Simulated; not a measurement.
# Co2Br2O2, a composed functional: a self-consistent calculation at fixed positions

Program: an electronic-structure code (development build), plane waves with its own PAW datasets. The cell is a known structure type with other elements put in, at an estimated volume. It was generated, and needn't be a real material.

## Input

Lengths are in Å, energies in eV and positions fractional. Keys for the starting density, mixing and convergence are left out.

```yaml
crystal:
  lattice:
    - [3.93317464, 0.0, 0.0]
    - [0.0, 8.23781539, 0.0]
    - [0.0, 0.0, 3.43580448]
  atoms:
    - { symbol: Co, position: [0.25, 0.11568, 0.75] }
    - { symbol: Co, position: [0.75, 0.88432, 0.25] }
    - { symbol: Br, position: [0.25, 0.33003, 0.25] }
    - { symbol: Br, position: [0.75, 0.66997, 0.75] }
    - { symbol: O, position: [0.25, 0.95168, 0.25] }
    - { symbol: O, position: [0.75, 0.04832, 0.75] }
kpoints:
  mp_grid: { grid: [5, 3, 5], shift: [0.0, 0.5, 0.0] }
magnetization:
  spin_polarized: false
scf:
  occupations: { method: fermi_dirac }
  lower_state_search: "off"
hamiltonian:
  pseudopotentials: { kind: paw }
  xc: { exchange: r2scan, correlation: pbe }
basis:
  ecutwfc: 500
```

## Result

- Free energy: -16982.5119 eV per cell, -2830.4186 eV per atom (its zero depends on the PAW datasets)
- Energy extrapolated to zero smearing: -16982.5038 eV per cell
- Valence electrons: 60
- k-points at the start of the run: 18
- Spin: not polarised

Electrons near each atom are the smooth valence density's integral over a sphere (radii in Å: Co 1.39, Br 1.40, O 0.95). The spheres may overlap, only waves up to 11 Å⁻¹ are summed, and the values aren't ionic charges.

| Atom | Electrons |
|---|---|
| Co 1 | 16.39 |
| Co 2 | 16.39 |
| Br 3 | 6.08 |
| Br 4 | 6.08 |
| O 5 | 5.57 |
| O 6 | 5.57 |

Long-wave Fourier components of the smooth valence density, as its integral over the cell times exp(-iG·r), in electrons:

| h k l | d, Å | Re | Im |
|---|---|---|---|
| 0 1 0 | 8.238 | 29.1 | 0.00 |
| 0 2 0 | 4.119 | 6.93 | 0.00 |
| 1 1 0 | 3.549 | -21.2 | 0.00 |
| 1 -1 0 | 3.549 | 21.2 | 0.00 |
| 0 1 1 | 3.171 | 14.1 | 0.00 |
| 0 1 -1 | 3.171 | -14.1 | 0.00 |
| 1 2 0 | 2.845 | -14.9 | 0.00 |
| 1 -2 0 | 2.845 | 14.9 | 0.00 |
| 0 3 0 | 2.746 | -3.76 | 0.00 |
| 0 2 1 | 2.638 | 31.3 | 0.00 |
| 0 2 -1 | 2.638 | -31.3 | 0.00 |
| 1 0 1 | 2.588 | 10.9 | 0.00 |
| 1 0 -1 | 2.588 | -10.9 | 0.00 |
| 1 1 1 | 2.469 | 11.1 | 0.00 |

This state isn't known to be the ground state.
